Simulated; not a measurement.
# TeCu2Na2O6, a composed functional: a self-consistent calculation at fixed positions

Program: an electronic-structure code (development build), plane waves with its own PAW datasets. The cell is strained, with displaced atoms. It was generated, and needn't be a real material.

## Input

Lengths are in Å, energies in eV and positions fractional. Keys for the starting density, mixing and convergence are left out.

```yaml
crystal:
  lattice:
    - [2.796475, 4.338027, 0.09473]
    - [2.901687, -4.407229, -0.061806]
    - [2.355954, -0.127073, -5.291541]
  atoms:
    - { symbol: Te, position: [0.99281, 0.996141, 0.0031] }
    - { symbol: Cu, position: [0.679377, 0.340873, 0.992985] }
    - { symbol: Cu, position: [0.345635, 0.671759, 0.015282] }
    - { symbol: Na, position: [0.177921, 0.813234, 0.508549] }
    - { symbol: Na, position: [0.809348, 0.181892, 0.513203] }
    - { symbol: O, position: [0.367788, 0.040741, 0.787454] }
    - { symbol: O, position: [0.963321, 0.645753, 0.214847] }
    - { symbol: O, position: [0.663647, 0.990417, 0.207703] }
    - { symbol: O, position: [0.030815, 0.348682, 0.78484] }
    - { symbol: O, position: [0.736504, 0.769944, 0.827599] }
    - { symbol: O, position: [0.249409, 0.248119, 0.160883] }
kpoints:
  mp_grid: { grid: [4, 4, 4], shift: [0.5, 0.5, 0.0] }
magnetization:
  spin_polarized: false
scf:
  occupations: { method: fermi_dirac }
  lower_state_search: "off"
hamiltonian:
  pseudopotentials: { kind: paw }
  xc: { exchange: { rpbe: 0.25, slater: 0.75 }, correlation: pbe }
basis:
  ecutwfc: 420
```

## Result

- Free energy: -26165.0860 eV per cell, -2378.6442 eV per atom (its zero depends on the PAW datasets)
- Energy extrapolated to zero smearing: -26165.0052 eV per cell
- Valence electrons: 108
- k-points at the start of the run: 32
- Spin: not polarised

Electrons near each atom are the smooth valence density's integral over a sphere (radii in Å: Te 1.40, Cu 1.40, Na 1.40, O 0.95). The spheres may overlap, only waves up to 11 Å⁻¹ are summed, and the values aren't ionic charges.

| Atom | Electrons |
|---|---|
| Te 1 | 15.45 |
| Cu 2 | 18.93 |
| Cu 3 | 19.02 |
| Na 4 | 8.48 |
| Na 5 | 8.60 |
| O 6 | 5.62 |
| O 7 | 5.70 |
| O 8 | 5.72 |
| O 9 | 5.72 |
| O 10 | 5.66 |
| O 11 | 5.65 |

Long-wave Fourier components of the smooth valence density, as its integral over the cell times exp(-iG·r), in electrons:

| h k l | d, Å | Re | Im |
|---|---|---|---|
| 0 0 1 | 5.302 | 41.8 | 0.21 |
| 0 1 0 | 4.495 | 6.08 | -0.19 |
| 1 0 0 | 4.466 | 5.12 | 2.86 |
| 1 -1 0 | 4.370 | -13.6 | 1.69 |
| 0 1 1 | 4.284 | -6.36 | 1.27 |
| 1 0 1 | 4.142 | -11.0 | 1.15 |
| 1 -1 -1 | 3.434 | 6.78 | 2.06 |
| 1 -1 1 | 3.313 | 7.54 | 1.02 |
| 1 0 -1 | 2.973 | -9.23 | 1.67 |
| 0 1 -1 | 2.941 | -12.1 | -0.78 |
| 1 1 1 | 2.834 | 27.2 | -4.14 |
| 0 1 2 | 2.767 | -4.04 | 0.72 |
| 1 0 2 | 2.696 | -8.97 | 0.30 |
| 0 0 2 | 2.651 | 29.1 | -3.96 |

This state isn't known to be the ground state.
